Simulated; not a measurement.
# Y4Ni4, PBE: a self-consistent calculation at fixed positions

Program: an electronic-structure code (development build), plane waves with its own PAW datasets. The cell matches entry 2106095 of the Crystallography Open Database, at 0.983 times its volume per atom.

## Input

Lengths are in Å, energies in eV and positions fractional. Keys for the starting density, mixing and convergence are left out.

```yaml
crystal:
  lattice:
    - [7.115468, 0.0, 0.0]
    - [0.0, 4.100641, 0.0]
    - [0.0, 0.0, 5.483763]
  atoms:
    - { symbol: "Y", position: [0.1798, 0.25, 0.1325] }
    - { symbol: "Y", position: [0.3202, 0.75, 0.6325] }
    - { symbol: "Y", position: [0.6798, 0.25, 0.3675] }
    - { symbol: "Y", position: [0.8202, 0.75, 0.8675] }
    - { symbol: Ni, position: [0.0357, 0.25, 0.6233] }
    - { symbol: Ni, position: [0.4643, 0.75, 0.1233] }
    - { symbol: Ni, position: [0.5357, 0.25, 0.8767] }
    - { symbol: Ni, position: [0.9643, 0.75, 0.3767] }
kpoints:
  mp_grid: { grid: [3, 5, 4], shift: [0.5, 0.5, 0.5] }
magnetization:
  spin_polarized: false
scf:
  occupations: { method: fermi_dirac }
  lower_state_search: "off"
hamiltonian:
  pseudopotentials: { kind: paw }
  xc: pbe
basis:
  ecutwfc: 420
```

## Result

- Free energy: -38757.2059 eV per cell, -4844.6507 eV per atom (its zero depends on the PAW datasets)
- Energy extrapolated to zero smearing: -38757.1074 eV per cell
- Valence electrons: 116
- k-points at the start of the run: 12
- Spin: not polarised

Electrons near each atom are the smooth valence density's integral over a sphere (radii in Å: Y 1.40, Ni 1.38). The spheres may overlap, only waves up to 11 Å⁻¹ are summed, and the values aren't ionic charges.

| Atom | Electrons |
|---|---|
| Y 1 | 8.88 |
| Y 2 | 8.88 |
| Y 3 | 8.88 |
| Y 4 | 8.88 |
| Ni 5 | 17.66 |
| Ni 6 | 17.66 |
| Ni 7 | 17.66 |
| Ni 8 | 17.66 |

Long-wave Fourier components of the smooth valence density, as its integral over the cell times exp(-iG·r), in electrons:

| h k l | d, Å | Re | Im |
|---|---|---|---|
| 1 0 1 | 4.343 | -35.1 | 0.00 |
| 1 0 -1 | 4.343 | -35.1 | 0.00 |
| 2 0 0 | 3.558 | 37.0 | 0.00 |
| 0 1 1 | 3.284 | 22.7 | 0.00 |
| 0 1 -1 | 3.284 | -22.7 | 0.00 |
| 2 0 1 | 2.985 | 4.66 | 0.00 |
| 2 0 -1 | 2.985 | -4.66 | 0.00 |
| 1 1 1 | 2.982 | -4.05 | 0.00 |
| 1 1 -1 | 2.982 | -4.05 | 0.00 |
| 1 -1 1 | 2.982 | 4.05 | 0.00 |
| 1 -1 -1 | 2.982 | 4.05 | 0.00 |
| 0 0 2 | 2.742 | -0.87 | 0.00 |
| 2 1 0 | 2.687 | -36.4 | 0.00 |
| 2 -1 0 | 2.687 | 36.4 | 0.00 |

This state isn't known to be the ground state.
